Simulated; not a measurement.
# Be2B, r2SCAN: a self-consistent calculation at fixed positions

Program: an electronic-structure code (development build), plane waves with its own PAW datasets. The cell is strained, with displaced atoms. It was generated, and needn't be a real material.

## Input

Lengths are in Å, energies in eV and positions fractional. Keys for the starting density, mixing and convergence are left out.

```yaml
crystal:
  lattice:
    - [-0.004545, 2.329424, 2.326292]
    - [2.307243, 0.007153, 2.314594]
    - [2.307843, 2.318325, 0.006553]
  atoms:
    - { symbol: Be, position: [0.21992, 0.188687, 0.341593] }
    - { symbol: Be, position: [0.889147, 0.708434, 0.691661] }
    - { symbol: B, position: [0.995424, 0.034459, 0.037193] }
kpoints:
  mp_grid: { grid: [7, 7, 7], shift: [0.5, 0.0, 0.5] }
magnetization:
  spin_polarized: false
scf:
  occupations: { method: fermi_dirac }
  lower_state_search: "off"
hamiltonian:
  pseudopotentials: { kind: paw }
  xc: r2scan
basis:
  ecutwfc: 500
```

## Result

- Free energy: -342.2388 eV per cell, -114.0796 eV per atom (its zero depends on the PAW datasets)
- Energy extrapolated to zero smearing: -342.2299 eV per cell
- Valence electrons: 7
- k-points at the start of the run: 172
- Spin: not polarised

Electrons near each atom are the smooth valence density's integral over a sphere (radii in Å: Be 1.31, B 1.15). The spheres may overlap, only waves up to 11 Å⁻¹ are summed, and the values aren't ionic charges.

| Atom | Electrons |
|---|---|
| Be 1 | 2.64 |
| Be 2 | 2.71 |
| B 3 | 3.14 |

Long-wave Fourier components of the smooth valence density, as the integral over the cell of the density times exp(-iG·r), in electrons:

| h k l | d, Å | Re | Im |
|---|---|---|---|
| 1 0 0 | 2.684 | 1.79 | -0.13 |
| 1 1 1 | 2.678 | 0.95 | -0.52 |
| 0 0 1 | 2.667 | 0.66 | -0.23 |
| 0 1 0 | 2.667 | 1.23 | -0.28 |
| 1 0 1 | 2.320 | 0.39 | 0.04 |
| 1 1 0 | 2.317 | 0.50 | -0.19 |
| 0 1 1 | 2.310 | 0.37 | -0.54 |
| 2 1 1 | 1.646 | 0.09 | -0.09 |
| 1 -1 0 | 1.638 | 0.19 | 0.09 |
| 1 0 -1 | 1.638 | 0.04 | 0.04 |
| 1 1 2 | 1.636 | -0.17 | 0.04 |
| 1 2 1 | 1.634 | -0.08 | -0.11 |
| 0 1 -1 | 1.633 | -0.16 | -0.02 |
| 2 0 1 | 1.402 | 0.02 | 0.00 |

This state isn't known to be the ground state.
